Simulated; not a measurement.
# Bi3Co, PBEsol: a self-consistent calculation at fixed positions

Program: an electronic-structure code (development build), plane waves with its own PAW datasets. The cell is a known structure type with other elements put in, at an estimated volume. It was generated, and needn't be a real material.

## Input

Lengths are in Å, energies in eV and positions fractional. Keys for the starting density, mixing and convergence are left out.

```yaml
crystal:
  lattice:
    - [4.577566, 0.0, 0.0]
    - [0.0, 4.577566, 0.0]
    - [0.0, 0.0, 4.577566]
  atoms:
    - { symbol: Bi, position: [0.0, 0.5, 0.5] }
    - { symbol: Bi, position: [0.5, 0.0, 0.5] }
    - { symbol: Bi, position: [0.5, 0.5, 0.0] }
    - { symbol: Co, position: [0.0, 0.0, 0.0] }
kpoints:
  mp_grid: { grid: [4, 4, 4], shift: [0.5, 0.5, 0.5] }
magnetization:
  spin_polarized: false
scf:
  occupations: { method: fermi_dirac }
  lower_state_search: "off"
hamiltonian:
  pseudopotentials: { kind: paw }
  xc: pbesol
basis:
  ecutwfc: 420
```

## Result

- Free energy: -41816.4043 eV per cell, -10454.1011 eV per atom (its zero depends on the PAW datasets)
- Energy extrapolated to zero smearing: -41816.2931 eV per cell
- Valence electrons: 62
- k-points at the start of the run: 4
- Spin: not polarised

Electrons near each atom are the smooth valence density's integral over a sphere (radii in Å: Bi 1.40, Co 1.39). The spheres may overlap, only waves up to 11 Å⁻¹ are summed, and the values aren't ionic charges.

| Atom | Electrons |
|---|---|
| Bi 1 | 12.86 |
| Bi 2 | 12.86 |
| Bi 3 | 12.86 |
| Co 4 | 16.09 |

Long-wave Fourier components of the smooth valence density, as its integral over the cell times exp(-iG·r), in electrons:

| h k l | d, Å | Re | Im |
|---|---|---|---|
| 0 0 1 | 4.578 | 3.77 | 0.00 |
| 0 1 0 | 4.578 | 3.77 | 0.00 |
| 1 0 0 | 4.578 | 3.77 | 0.00 |
| 0 1 1 | 3.237 | 4.56 | 0.00 |
| 0 1 -1 | 3.237 | 4.56 | 0.00 |
| 1 0 1 | 3.237 | 4.56 | 0.00 |
| 1 0 -1 | 3.237 | 4.56 | 0.00 |
| 1 1 0 | 3.237 | 4.56 | 0.00 |
| 1 -1 0 | 3.237 | 4.56 | 0.00 |
| 1 1 1 | 2.643 | 32.0 | 0.00 |
| 1 1 -1 | 2.643 | 32.0 | 0.00 |
| 1 -1 1 | 2.643 | 32.0 | 0.00 |
| 1 -1 -1 | 2.643 | 32.0 | 0.00 |
| 0 0 2 | 2.289 | 27.2 | 0.00 |

This state isn't known to be the ground state.
